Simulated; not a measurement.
# Sn2Ca6In4, r2SCAN: a self-consistent calculation at fixed positions

Program: an electronic-structure code (development build), plane waves with its own PAW datasets. The cell is a known structure type with other elements put in, at an estimated volume. It was generated, and needn't be a real material.

## Input

Lengths are in Å, energies in eV and positions fractional. Keys for the starting density, mixing and convergence are left out.

```yaml
crystal:
  lattice:
    - [4.873543, 6.250514, 0.0]
    - [4.873543, -6.250514, 0.0]
    - [0.0, 0.0, -5.738753]
  atoms:
    - { symbol: Sn, position: [0.69299, 0.30701, 0.75] }
    - { symbol: Sn, position: [0.30701, 0.69299, 0.25] }
    - { symbol: Ca, position: [0.1105, 0.8895, 0.75] }
    - { symbol: Ca, position: [0.8895, 0.1105, 0.25] }
    - { symbol: Ca, position: [0.59063, 0.81357, 0.75] }
    - { symbol: Ca, position: [0.40937, 0.18643, 0.25] }
    - { symbol: Ca, position: [0.81357, 0.59063, 0.25] }
    - { symbol: Ca, position: [0.18643, 0.40937, 0.75] }
    - { symbol: In, position: [0.149, 0.149, 0.0] }
    - { symbol: In, position: [0.851, 0.851, 0.5] }
    - { symbol: In, position: [0.851, 0.851, 0.0] }
    - { symbol: In, position: [0.149, 0.149, 0.5] }
kpoints:
  mp_grid: { grid: [3, 3, 3], shift: [0.0, 0.0, 0.5] }
magnetization:
  spin_polarized: false
scf:
  occupations: { method: fermi_dirac, width: 0.0369 }
  lower_state_search: "off"
hamiltonian:
  pseudopotentials: { kind: paw }
  xc: r2scan
basis:
  ecutwfc: 500
```

## Result

- Free energy: -45439.3911 eV per cell, -3786.6159 eV per atom (its zero depends on the PAW datasets)
- Energy extrapolated to zero smearing: -45439.3627 eV per cell
- Valence electrons: 140
- k-points at the start of the run: 8
- Spin: not polarised

Electrons near each atom are the smooth valence density's integral over a sphere (radii in Å: Sn 1.40, Ca 1.40, In 1.40). The spheres may overlap, only waves up to 11 Å⁻¹ are summed, and the values aren't ionic charges.

| Atom | Electrons |
|---|---|
| Sn 1 | 12.07 |
| Sn 2 | 12.07 |
| Ca 3 | 9.10 |
| Ca 4 | 9.10 |
| Ca 5 | 8.68 |
| Ca 6 | 8.68 |
| Ca 7 | 8.68 |
| Ca 8 | 8.68 |
| In 9 | 12.10 |
| In 10 | 12.10 |
| In 11 | 12.10 |
| In 12 | 12.10 |

Long-wave Fourier components of the smooth valence density, as its integral over the cell times exp(-iG·r), in electrons:

| h k l | d, Å | Re | Im |
|---|---|---|---|
| 0 1 0 | 7.687 | 24.8 | 0.00 |
| 1 0 0 | 7.687 | 24.8 | 0.00 |
| 1 -1 0 | 6.250 | 35.7 | 0.00 |
| 1 1 0 | 4.873 | 0.22 | 0.00 |
| 0 1 1 | 4.598 | 5.31 | 0.00 |
| 0 1 -1 | 4.598 | -5.31 | 0.00 |
| 1 0 1 | 4.598 | -5.31 | 0.00 |
| 1 0 -1 | 4.598 | 5.31 | 0.00 |
| 1 -1 1 | 4.227 | -0.08 | 0.00 |
| 1 -1 -1 | 4.227 | 0.08 | 0.00 |
| 0 2 0 | 3.843 | -27.2 | 0.00 |
| 2 0 0 | 3.843 | -27.2 | 0.00 |
| 1 -2 0 | 3.832 | 36.4 | 0.00 |
| 2 -1 0 | 3.832 | 36.4 | 0.00 |

This state isn't known to be the ground state.
